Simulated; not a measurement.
# BaEr2NiO4, r2SCAN: a self-consistent calculation at fixed positions

Program: an electronic-structure code (development build), plane waves with its own PAW datasets. The cell is a crystal's, with a point defect. It was generated, and needn't be a real material.

## Input

Lengths are in Å, energies in eV and positions fractional. Keys for the starting density, mixing and convergence are left out.

```yaml
crystal:
  lattice:
    - [-0.034455, 6.029806, 0.012067]
    - [3.749667, -0.022518, 0.014676]
    - [1.835515, 2.991773, -5.62774]
  atoms:
    - { symbol: Ba, position: [0.472631, 0.995641, 0.010202] }
    - { symbol: Er, position: [0.180581, 0.233677, 0.600163] }
    - { symbol: Er, position: [0.801682, 0.779323, 0.410595] }
    - { symbol: Ni, position: [0.018485, 0.49185, 0.010379] }
    - { symbol: O, position: [0.394136, 0.626787, 0.689181] }
    - { symbol: O, position: [0.591481, 0.35037, 0.333019] }
    - { symbol: O, position: [0.083771, 0.345739, 0.301278] }
    - { symbol: O, position: [0.989843, 0.024252, 0.006889] }
kpoints:
  mp_grid: { grid: [4, 5, 3], shift: [0.5, 0.5, 0.5] }
magnetization:
  spin_polarized: false
scf:
  occupations: { method: fermi_dirac }
  lower_state_search: standard
hamiltonian:
  pseudopotentials: { kind: paw }
  xc: r2scan
basis:
  ecutwfc: 500
```

## Result

- Free energy: -38285.9585 eV per cell, -4785.7448 eV per atom (its zero depends on the PAW datasets)
- Energy extrapolated to zero smearing: -38285.5694 eV per cell
- Valence electrons: 96
- k-points at the start of the run: 30
- Spin: not polarised

Electrons near each atom are the smooth valence density's integral over a sphere (radii in Å: Ba 1.40, Er 1.40, Ni 1.38, O 0.95). The spheres may overlap, only waves up to 11 Å⁻¹ are summed, and the values aren't ionic charges.

| Atom | Electrons |
|---|---|
| Ba 1 | 7.35 |
| Er 2 | 20.11 |
| Er 3 | 20.06 |
| Ni 4 | 18.11 |
| O 5 | 5.64 |
| O 6 | 5.63 |
| O 7 | 5.70 |
| O 8 | 5.80 |

Long-wave Fourier components of the smooth valence density, as its integral over the cell times exp(-iG·r), in electrons:

| h k l | d, Å | Re | Im |
|---|---|---|---|
| 0 0 1 | 5.641 | -9.22 | -5.73 |
| 1 0 0 | 5.327 | 24.7 | -5.13 |
| 1 0 1 | 5.309 | 28.6 | -7.22 |
| 0 1 0 | 3.567 | -9.93 | -6.17 |
| 0 1 1 | 3.550 | 1.60 | 2.02 |
| 1 -1 0 | 3.201 | 16.8 | 10.3 |
| 1 0 -1 | 3.197 | -10.7 | 1.02 |
| 1 0 2 | 3.185 | -8.88 | 1.04 |
| 1 1 1 | 3.167 | 14.7 | 4.64 |
| 2 0 1 | 3.015 | 35.8 | -1.35 |
| 0 0 2 | 2.821 | 21.8 | 0.32 |
| 1 -1 1 | 2.789 | -41.2 | 1.54 |
| 1 -1 -1 | 2.779 | -26.8 | -1.93 |
| 1 1 0 | 2.772 | -31.2 | -1.32 |

This state isn't known to be the ground state.
